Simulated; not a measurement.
# Li4K4Se4, PBE: a self-consistent calculation at fixed positions

Program: an electronic-structure code (development build), plane waves with its own PAW datasets. The cell is strained, with displaced atoms. It was generated, and needn't be a real material.

## Input

Lengths are in Å, energies in eV and positions fractional. Keys for the starting density, mixing and convergence are left out.

```yaml
crystal:
  lattice:
    - [4.614752, -0.047837, -7.301237]
    - [-0.041616, 4.560684, 0.003881]
    - [4.523655, -0.035395, 7.24441]
  atoms:
    - { symbol: Li, position: [0.364563, 0.224241, 0.380972] }
    - { symbol: Li, position: [0.868724, 0.242092, 0.868637] }
    - { symbol: Li, position: [0.112933, 0.72363, 0.127302] }
    - { symbol: Li, position: [0.626477, 0.779912, 0.629876] }
    - { symbol: K, position: [0.284526, 0.250433, 0.914352] }
    - { symbol: K, position: [0.801516, 0.235155, 0.438053] }
    - { symbol: K, position: [0.192609, 0.722646, 0.542832] }
    - { symbol: K, position: [0.696404, 0.732172, 0.061002] }
    - { symbol: Se, position: [0.070854, 0.2442, 0.250988] }
    - { symbol: Se, position: [0.560193, 0.228887, 0.73915] }
    - { symbol: Se, position: [0.486202, 0.739007, 0.277713] }
    - { symbol: Se, position: [0.971722, 0.748019, 0.734124] }
kpoints:
  mp_grid: { grid: [3, 4, 3], shift: [0.5, 0.0, 0.0] }
magnetization:
  spin_polarized: false
scf:
  occupations: { method: fermi_dirac }
  lower_state_search: "off"
hamiltonian:
  pseudopotentials: { kind: paw }
  xc: pbe
basis:
  ecutwfc: 420
```

## Result

- Free energy: -28859.9558 eV per cell, -2404.9963 eV per atom (its zero depends on the PAW datasets)
- Energy extrapolated to zero smearing: -28859.9558 eV per cell
- Valence electrons: 112
- k-points at the start of the run: 19
- Spin: not polarised

Electrons near each atom are the smooth valence density's integral over a sphere (radii in Å: Li 1.40, K 1.40, Se 1.40). The spheres may overlap, only waves up to 11 Å⁻¹ are summed, and the values aren't ionic charges.

| Atom | Electrons |
|---|---|
| Li 1 | 2.79 |
| Li 2 | 2.65 |
| Li 3 | 2.60 |
| Li 4 | 2.73 |
| K 5 | 7.83 |
| K 6 | 7.86 |
| K 7 | 7.88 |
| K 8 | 7.85 |
| Se 9 | 15.08 |
| Se 10 | 15.08 |
| Se 11 | 15.01 |
| Se 12 | 15.02 |

Long-wave Fourier components of the smooth valence density, as the integral over the cell of the density times exp(-iG·r), in electrons:

| h k l | d, Å | Re | Im |
|---|---|---|---|
| 1 0 0 | 7.781 | 0.56 | 0.40 |
| 0 0 1 | 7.694 | -6.25 | 0.48 |
| 1 0 -1 | 7.272 | 8.15 | -1.32 |
| 1 0 1 | 4.568 | -10.6 | 1.76 |
| 0 1 0 | 4.560 | 0.45 | -0.07 |
| 2 0 -1 | 4.305 | -0.23 | -1.34 |
| 1 0 -2 | 4.261 | -3.21 | 4.73 |
| 1 -1 0 | 3.962 | 1.31 | 2.03 |
| 0 1 -1 | 3.948 | -2.10 | -4.30 |
| 1 1 0 | 3.906 | -3.49 | 1.38 |
| 0 1 1 | 3.898 | 0.51 | -0.12 |
| 2 0 0 | 3.890 | 21.7 | -13.6 |
| 1 -1 -1 | 3.866 | -27.3 | 7.15 |
| 1 1 -1 | 3.861 | 31.1 | -4.80 |

This state isn't known to be the ground state.
